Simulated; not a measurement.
# K2P2Mn2, r2SCAN: a self-consistent calculation at fixed positions

Program: an electronic-structure code (development build), plane waves with its own PAW datasets. The cell is strained, with displaced atoms. It was generated, and needn't be a real material.

## Input

Lengths are in Å, energies in eV and positions fractional. Keys for the starting density, mixing and convergence are left out.

```yaml
crystal:
  lattice:
    - [4.218936, 0.009179, -0.034474]
    - [0.009179, 4.261673, -0.078489]
    - [-0.062005, -0.141171, 7.602911]
  atoms:
    - { symbol: K, position: [0.998611, 0.493146, 0.653765] }
    - { symbol: K, position: [0.499936, 0.003002, 0.353455] }
    - { symbol: P, position: [0.003287, 0.486331, 0.186034] }
    - { symbol: P, position: [0.509365, 0.005498, 0.814768] }
    - { symbol: Mn, position: [0.004256, 0.011885, 0.993831] }
    - { symbol: Mn, position: [0.493979, 0.515312, 0.997177] }
kpoints:
  mp_grid: { grid: [4, 4, 3], shift: [0.0, 0.0, 0.0] }
magnetization:
  spin_polarized: false
scf:
  occupations: { method: fermi_dirac }
  lower_state_search: "off"
hamiltonian:
  pseudopotentials: { kind: paw }
  xc: r2scan
basis:
  ecutwfc: 500
```

## Result

- Free energy: -12410.5368 eV per cell, -2068.4228 eV per atom (its zero depends on the PAW datasets)
- Energy extrapolated to zero smearing: -12410.4029 eV per cell
- Valence electrons: 58
- k-points at the start of the run: 26
- Spin: not polarised

Electrons near each atom are the smooth valence density's integral over a sphere (radii in Å: K 1.40, P 1.39, Mn 1.40). The spheres may overlap, only waves up to 11 Å⁻¹ are summed, and the values aren't ionic charges.

| Atom | Electrons |
|---|---|
| K 1 | 7.89 |
| K 2 | 7.87 |
| P 3 | 4.46 |
| P 4 | 4.51 |
| Mn 5 | 14.29 |
| Mn 6 | 14.26 |

Long-wave Fourier components of the smooth valence density, as the integral over the cell of the density times exp(-iG·r), in electrons:

| h k l | d, Å | Re | Im |
|---|---|---|---|
| 0 0 1 | 7.598 | 22.3 | 0.99 |
| 0 1 0 | 4.260 | 0.04 | -0.50 |
| 1 0 0 | 4.218 | 0.01 | -0.63 |
| 0 0 2 | 3.799 | 15.7 | 1.51 |
| 0 1 -1 | 3.775 | -0.20 | 4.83 |
| 1 0 -1 | 3.714 | 0.42 | -5.74 |
| 1 0 1 | 3.663 | -0.01 | 4.27 |
| 0 1 1 | 3.658 | -0.17 | -4.19 |
| 1 1 0 | 3.003 | 6.98 | -1.78 |
| 1 -1 0 | 2.991 | 6.96 | 2.22 |
| 0 1 -2 | 2.889 | 0.56 | -11.5 |
| 1 0 -2 | 2.846 | -0.42 | 10.1 |
| 1 1 -1 | 2.829 | 24.4 | -1.94 |
| 1 0 2 | 2.801 | -0.44 | -11.3 |

This state isn't known to be the ground state. Spin polarisation was switched off, and a magnetic state may lie much lower.
